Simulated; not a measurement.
# Ba2CuWO6, PBE: a self-consistent calculation at fixed positions

Program: an electronic-structure code (development build), plane waves with its own PAW datasets. The cell matches entry 1521256 of the Crystallography Open Database, at 1.008 times its volume per atom.

## Input

Lengths are in Å, energies in eV and positions fractional. Keys for the starting density, mixing and convergence are left out.

```yaml
crystal:
  lattice:
    - [0.0, 5.579816, 0.0]
    - [5.579816, 0.0, 0.0]
    - [2.789908, 2.789908, -4.330269]
  atoms:
    - { symbol: Ba, position: [0.75, 0.25, 0.5] }
    - { symbol: Ba, position: [0.25, 0.75, 0.5] }
    - { symbol: Cu, position: [0.0, 0.0, 0.0] }
    - { symbol: W, position: [0.5, 0.5, 0.0] }
    - { symbol: O, position: [0.238, 0.272, 0.0] }
    - { symbol: O, position: [0.272, 0.762, 0.0] }
    - { symbol: O, position: [0.762, 0.728, 0.0] }
    - { symbol: O, position: [0.728, 0.238, 0.0] }
    - { symbol: O, position: [0.28, 0.28, 0.44] }
    - { symbol: O, position: [0.72, 0.72, 0.56] }
kpoints:
  mp_grid: { grid: [4, 4, 4], shift: [0.0, 0.0, 0.0] }
magnetization:
  spin_polarized: false
scf:
  occupations: { method: fermi_dirac }
  lower_state_search: "off"
hamiltonian:
  pseudopotentials: { kind: paw }
  xc: pbe
basis:
  ecutwfc: 420
```

## Result

- Free energy: -32321.1133 eV per cell, -3232.1113 eV per atom (its zero depends on the PAW datasets)
- Energy extrapolated to zero smearing: -32321.0566 eV per cell
- Valence electrons: 89
- k-points at the start of the run: 14
- Spin: not polarised

Electrons near each atom are the smooth valence density's integral over a sphere (radii in Å: Ba 1.40, Cu 1.40, W 1.40, O 0.95). The spheres may overlap, only waves up to 11 Å⁻¹ are summed, and the values aren't ionic charges.

| Atom | Electrons |
|---|---|
| Ba 1 | 7.40 |
| Ba 2 | 7.40 |
| Cu 3 | 18.72 |
| W 4 | 13.48 |
| O 5 | 5.72 |
| O 6 | 5.72 |
| O 7 | 5.72 |
| O 8 | 5.72 |
| O 9 | 5.73 |
| O 10 | 5.73 |

Long-wave Fourier components of the smooth valence density, as its integral over the cell times exp(-iG·r), in electrons:

| h k l | d, Å | Re | Im |
|---|---|---|---|
| 0 1 0 | 4.691 | 3.80 | 0.00 |
| 0 1 1 | 4.691 | 3.80 | 0.00 |
| 1 0 0 | 4.691 | 3.80 | 0.00 |
| 1 0 1 | 4.691 | 3.80 | 0.00 |
| 0 0 1 | 4.330 | 26.0 | 0.00 |
| 1 1 1 | 3.946 | 24.8 | 0.00 |
| 1 -1 0 | 3.946 | 24.8 | 0.00 |
| 1 1 0 | 2.917 | 19.2 | 0.00 |
| 1 1 2 | 2.917 | 19.2 | 0.00 |
| 1 -1 1 | 2.917 | 19.2 | 0.00 |
| 1 -1 -1 | 2.917 | 19.2 | 0.00 |
| 0 2 1 | 2.790 | 18.4 | 0.00 |
| 2 0 1 | 2.790 | 18.4 | 0.00 |
| 0 1 2 | 2.564 | 11.3 | 0.00 |

This state isn't known to be the ground state.
